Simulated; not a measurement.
# Cs2MgF6Cd, r2SCAN: a self-consistent calculation at fixed positions

Program: an electronic-structure code (development build), plane waves with its own PAW datasets. The cell is a known structure type with other elements put in, then strained and with its atoms displaced. It was generated, and needn't be a real material.

## Input

Lengths are in Å, energies in eV and positions fractional. Keys for the starting density, mixing and convergence are left out.

```yaml
crystal:
  lattice:
    - [0.048675, 4.451933, 4.322486]
    - [4.488753, -0.009735, 4.380896]
    - [4.495437, 4.517028, -0.01642]
  atoms:
    - { symbol: Cs, position: [0.245399, 0.248405, 0.267329] }
    - { symbol: Cs, position: [0.780166, 0.749737, 0.723901] }
    - { symbol: Mg, position: [0.002659, 0.973871, 0.004537] }
    - { symbol: F, position: [0.776489, 0.220931, 0.235393] }
    - { symbol: F, position: [0.215124, 0.807972, 0.20578] }
    - { symbol: F, position: [0.206649, 0.780129, 0.777577] }
    - { symbol: F, position: [0.824166, 0.209698, 0.756057] }
    - { symbol: F, position: [0.228641, 0.212956, 0.793463] }
    - { symbol: F, position: [0.77592, 0.776068, 0.211623] }
    - { symbol: Cd, position: [0.493509, 0.484858, 0.512871] }
kpoints:
  mp_grid: { grid: [4, 4, 4], shift: [0.5, 0.0, 0.5] }
magnetization:
  spin_polarized: false
scf:
  occupations: { method: fermi_dirac }
  lower_state_search: "off"
hamiltonian:
  pseudopotentials: { kind: paw }
  xc: r2scan
basis:
  ecutwfc: 500
```

## Result

- Free energy: -26437.2956 eV per cell, -2643.7296 eV per atom (its zero depends on the PAW datasets)
- Energy extrapolated to zero smearing: -26437.2956 eV per cell
- Valence electrons: 90
- k-points at the start of the run: 32
- Spin: not polarised

Electrons near each atom are the smooth valence density's integral over a sphere (radii in Å: Cs 1.40, Mg 1.40, F 0.96, Cd 1.40). The spheres may overlap, only waves up to 11 Å⁻¹ are summed, and the values aren't ionic charges.

| Atom | Electrons |
|---|---|
| Cs 1 | 6.70 |
| Cs 2 | 6.70 |
| Mg 3 | 10.35 |
| F 4 | 6.70 |
| F 5 | 6.74 |
| F 6 | 6.74 |
| F 7 | 6.73 |
| F 8 | 6.72 |
| F 9 | 6.75 |
| Cd 10 | 18.27 |

Long-wave Fourier components of the smooth valence density, as its integral over the cell times exp(-iG·r), in electrons:

| h k l | d, Å | Re | Im |
|---|---|---|---|
| 0 0 1 | 5.158 | -2.83 | 1.19 |
| 0 1 0 | 5.149 | 0.63 | -0.38 |
| 1 1 1 | 5.132 | -3.19 | -0.09 |
| 1 0 0 | 5.058 | 2.10 | -1.34 |
| 1 0 1 | 4.489 | 28.0 | -0.65 |
| 0 1 1 | 4.467 | 27.1 | 2.59 |
| 1 1 0 | 4.359 | 26.9 | 2.25 |
| 1 1 2 | 3.186 | 17.1 | -0.25 |
| 0 1 -1 | 3.154 | 18.3 | 5.38 |
| 1 -1 0 | 3.147 | 19.2 | -3.16 |
| 1 2 1 | 3.135 | 16.4 | 2.07 |
| 1 0 -1 | 3.105 | 16.8 | -2.62 |
| 2 1 1 | 3.101 | 17.7 | 3.83 |
| 1 0 2 | 2.718 | -7.12 | 0.07 |

This state isn't known to be the ground state.
